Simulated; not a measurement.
# Ba4Zn4F15, a composed functional: a self-consistent calculation at fixed positions

Program: an electronic-structure code (development build), plane waves with its own PAW datasets. The cell is a crystal's, with a point defect. It was generated, and needn't be a real material.

## Input

Lengths are in Å, energies in eV and positions fractional. Keys for the starting density, mixing and convergence are left out.

```yaml
crystal:
  lattice:
    - [4.304708, -0.165997, 5.936426]
    - [2.069543, -6.848596, 0.265876]
    - [4.31933, 0.265866, -5.946926]
  atoms:
    - { symbol: Ba, position: [0.195917, 0.298633, 0.658294] }
    - { symbol: Ba, position: [0.698939, 0.2943, 0.160338] }
    - { symbol: Ba, position: [0.089879, 0.701637, 0.053827] }
    - { symbol: Ba, position: [0.591923, 0.70451, 0.555488] }
    - { symbol: Zn, position: [0.199543, 0.173844, 0.203126] }
    - { symbol: Zn, position: [0.705965, 0.174396, 0.708722] }
    - { symbol: Zn, position: [0.04378, 0.827015, 0.548974] }
    - { symbol: Zn, position: [0.544785, 0.825881, 0.046483] }
    - { symbol: F, position: [0.047808, 0.394047, 0.252498] }
    - { symbol: F, position: [0.551035, 0.39335, 0.746556] }
    - { symbol: F, position: [0.494942, 0.605035, 0.194666] }
    - { symbol: F, position: [0.999528, 0.605228, 0.702433] }
    - { symbol: F, position: [0.300023, 0.340492, 0.030606] }
    - { symbol: F, position: [0.792888, 0.340607, 0.528098] }
    - { symbol: F, position: [0.713528, 0.662499, 0.955245] }
    - { symbol: F, position: [0.074785, 0.059693, 0.403266] }
    - { symbol: F, position: [0.571726, 0.058456, 0.895303] }
    - { symbol: F, position: [0.350172, 0.943263, 0.177594] }
    - { symbol: F, position: [0.850538, 0.942486, 0.680717] }
    - { symbol: F, position: [0.450138, 0.158115, 0.468691] }
    - { symbol: F, position: [0.94681, 0.15717, 0.965075] }
    - { symbol: F, position: [0.283019, 0.844914, 0.795086] }
    - { symbol: F, position: [0.778919, 0.845827, 0.298656] }
kpoints:
  mp_grid: { grid: [3, 3, 3], shift: [0.5, 0.0, 0.5] }
magnetization:
  spin_polarized: false
scf:
  occupations: { method: fermi_dirac }
  lower_state_search: "off"
hamiltonian:
  pseudopotentials: { kind: paw }
  xc: { exchange: rpw86, correlation: none }
basis:
  ecutwfc: 420
```

## Result

- Free energy: -49054.2337 eV per cell, -2132.7928 eV per atom (its zero depends on the PAW datasets)
- Energy extrapolated to zero smearing: -49054.1817 eV per cell
- Valence electrons: 193
- k-points at the start of the run: 14
- Spin: not polarised

Electrons near each atom are the smooth valence density's integral over a sphere (radii in Å: Ba 1.40, Zn 1.40, F 0.96). The spheres may overlap, only waves up to 11 Å⁻¹ are summed, and the values aren't ionic charges.

| Atom | Electrons |
|---|---|
| Ba 1 | 7.33 |
| Ba 2 | 7.33 |
| Ba 3 | 7.31 |
| Ba 4 | 7.30 |
| Zn 5 | 11.89 |
| Zn 6 | 12.05 |
| Zn 7 | 11.46 |
| Zn 8 | 11.81 |
| F 9 | 6.75 |
| F 10 | 6.76 |
| F 11 | 6.75 |
| F 12 | 6.75 |
| F 13 | 6.72 |
| F 14 | 6.72 |
| F 15 | 6.74 |
| F 16 | 6.73 |
| F 17 | 6.74 |
| F 18 | 6.76 |
| F 19 | 6.77 |
| F 20 | 6.70 |
| F 21 | 6.71 |
| F 22 | 6.68 |
| F 23 | 6.68 |

Long-wave Fourier components of the smooth valence density, as its integral over the cell times exp(-iG·r), in electrons:

| h k l | d, Å | Re | Im |
|---|---|---|---|
| 0 0 1 | 6.867 | 6.56 | 2.70 |
| 0 1 0 | 6.858 | 19.2 | -6.06 |
| 1 0 0 | 6.716 | -1.38 | 6.91 |
| 1 0 -1 | 5.929 | -0.94 | -6.09 |
| 1 1 0 | 5.611 | -4.30 | -4.62 |
| 0 1 1 | 5.384 | -5.14 | 4.94 |
| 1 1 -1 | 4.662 | 15.6 | -29.6 |
| 0 1 -1 | 4.453 | -1.53 | 5.91 |
| 1 -1 -1 | 4.327 | -14.2 | 37.4 |
| 1 -1 0 | 4.260 | 5.57 | -1.61 |
| 1 0 1 | 4.141 | -38.3 | -5.11 |
| 1 1 1 | 4.085 | -40.7 | 5.71 |
| 1 0 -2 | 3.600 | 2.57 | 4.60 |
| 2 0 -1 | 3.535 | -5.49 | -0.16 |

This state isn't known to be the ground state.
